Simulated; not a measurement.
# Hg2CsHf, PBE: a self-consistent calculation at fixed positions

Program: an electronic-structure code (development build), plane waves with its own PAW datasets. The cell is a known structure type with other elements put in, then strained and with its atoms displaced. It was generated, and needn't be a real material.

## Input

Lengths are in Å, energies in eV and positions fractional. Keys for the starting density, mixing and convergence are left out.

```yaml
crystal:
  lattice:
    - [0.027257, 3.978379, 3.877853]
    - [3.997982, -0.05915, 3.96426]
    - [3.933932, 4.000736, 0.0049]
  atoms:
    - { symbol: Hg, position: [0.99406, 0.99895, 0.006482] }
    - { symbol: Hg, position: [0.748531, 0.751553, 0.75238] }
    - { symbol: Cs, position: [0.494031, 0.495335, 0.502437] }
    - { symbol: Hf, position: [0.251036, 0.245437, 0.249208] }
kpoints:
  mp_grid: { grid: [4, 4, 4], shift: [0.5, 0.0, 0.0] }
magnetization:
  spin_polarized: false
scf:
  occupations: { method: fermi_dirac }
  lower_state_search: "off"
hamiltonian:
  pseudopotentials: { kind: paw }
  xc: pbe
basis:
  ecutwfc: 420
```

## Result

- Free energy: -49015.8205 eV per cell, -12253.9551 eV per atom (its zero depends on the PAW datasets)
- Energy extrapolated to zero smearing: -49015.7446 eV per cell
- Valence electrons: 75
- k-points at the start of the run: 32
- Spin: not polarised

Electrons near each atom are the smooth valence density's integral over a sphere (radii in Å: Hg 1.40, Cs 1.40, Hf 1.40). The spheres may overlap, only waves up to 11 Å⁻¹ are summed, and the values aren't ionic charges.

| Atom | Electrons |
|---|---|
| Hg 1 | 18.49 |
| Hg 2 | 18.51 |
| Cs 3 | 6.74 |
| Hf 4 | 23.62 |

Long-wave Fourier components of the smooth valence density, as its integral over the cell times exp(-iG·r), in electrons:

| h k l | d, Å | Re | Im |
|---|---|---|---|
| 0 1 0 | 4.657 | 11.6 | -5.13 |
| 1 1 1 | 4.566 | 10.0 | 4.84 |
| 0 0 1 | 4.557 | 11.1 | -5.64 |
| 1 0 0 | 4.522 | 10.5 | -4.66 |
| 1 0 1 | 4.018 | -15.5 | 0.18 |
| 0 1 1 | 3.951 | -15.5 | -0.77 |
| 1 1 0 | 3.917 | -15.4 | 0.53 |
| 0 1 -1 | 2.834 | 42.9 | 1.13 |
| 1 -1 0 | 2.830 | 42.9 | 0.03 |
| 1 2 1 | 2.814 | 42.6 | 0.94 |
| 1 1 2 | 2.805 | 42.5 | -0.18 |
| 2 1 1 | 2.777 | 42.1 | 0.95 |
| 1 0 -1 | 2.750 | 41.7 | 1.12 |
| 1 -1 1 | 2.439 | 7.90 | -4.74 |

This state isn't known to be the ground state.
